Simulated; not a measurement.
# La2Ge4B2Li, r2SCAN: a self-consistent calculation at fixed positions

Program: an electronic-structure code (development build), plane waves with its own PAW datasets. The cell is a known structure type with other elements put in, at an estimated volume, with no exact symmetry. It was generated, and needn't be a real material.

## Input

Lengths are in Å, energies in eV and positions fractional. Keys for the starting density, mixing and convergence are left out.

```yaml
crystal:
  lattice:
    - [4.09552049, 0.00183413, -0.03369023]
    - [2.04310092, -10.39910831, -0.04693072]
    - [0.03551253, -0.01248276, -4.17839489]
  atoms:
    - { symbol: La, position: [0.168695, 0.66589, 0.00292] }
    - { symbol: La, position: [0.852845, 0.333026, 0.008404] }
    - { symbol: Ge, position: [0.045198, 0.900968, 0.459701] }
    - { symbol: Ge, position: [0.942978, 0.108518, 0.509605] }
    - { symbol: Ge, position: [0.419024, 0.114216, 0.988414] }
    - { symbol: Ge, position: [0.607723, 0.898109, 0.990685] }
    - { symbol: B, position: [0.265523, 0.424774, 0.516153] }
    - { symbol: B, position: [0.711721, 0.580873, 0.534354] }
    - { symbol: Li, position: [0.999867, 0.000277, 0.998664] }
kpoints:
  mp_grid: { grid: [5, 2, 4], shift: [0.5, 0.5, 0.0] }
magnetization:
  spin_polarized: false
scf:
  occupations: { method: fermi_dirac }
  lower_state_search: "off"
hamiltonian:
  pseudopotentials: { kind: paw }
  xc: r2scan
basis:
  ecutwfc: 500
```

## Result

- Free energy: -30255.8346 eV per cell, -3361.7594 eV per atom (its zero depends on the PAW datasets)
- Energy extrapolated to zero smearing: -30255.7370 eV per cell
- Valence electrons: 87
- k-points at the start of the run: 20
- Spin: not polarised

Electrons near each atom are the smooth valence density's integral over a sphere (radii in Å: La 1.40, Ge 1.40, B 1.15, Li 1.40). The spheres may overlap, only waves up to 11 Å⁻¹ are summed, and the values aren't ionic charges.

| Atom | Electrons |
|---|---|
| La 1 | 8.15 |
| La 2 | 8.19 |
| Ge 3 | 13.25 |
| Ge 4 | 13.21 |
| Ge 5 | 13.17 |
| Ge 6 | 13.20 |
| B 7 | 2.21 |
| B 8 | 2.20 |
| Li 9 | 4.17 |

Long-wave Fourier components of the smooth valence density, as its integral over the cell times exp(-iG·r), in electrons:

| h k l | d, Å | Re | Im |
|---|---|---|---|
| 0 1 0 | 10.400 | 30.2 | -1.41 |
| 0 2 0 | 5.200 | 8.95 | -0.91 |
| 0 0 1 | 4.178 | 11.0 | -0.44 |
| 1 0 0 | 4.019 | 10.8 | 1.85 |
| 1 1 0 | 4.017 | 5.37 | 2.44 |
| 0 1 1 | 3.885 | 1.53 | -0.95 |
| 0 1 -1 | 3.869 | -2.19 | 0.91 |
| 1 -1 0 | 3.527 | -0.19 | 2.03 |
| 1 2 0 | 3.525 | -8.78 | 2.89 |
| 0 3 0 | 3.467 | -5.66 | 1.93 |
| 0 2 1 | 3.266 | -1.63 | 0.30 |
| 0 2 -1 | 3.248 | -8.52 | 0.26 |
| 1 1 1 | 2.921 | -29.7 | -1.08 |
| 1 -2 0 | 2.920 | 9.05 | -0.63 |

This state isn't known to be the ground state.
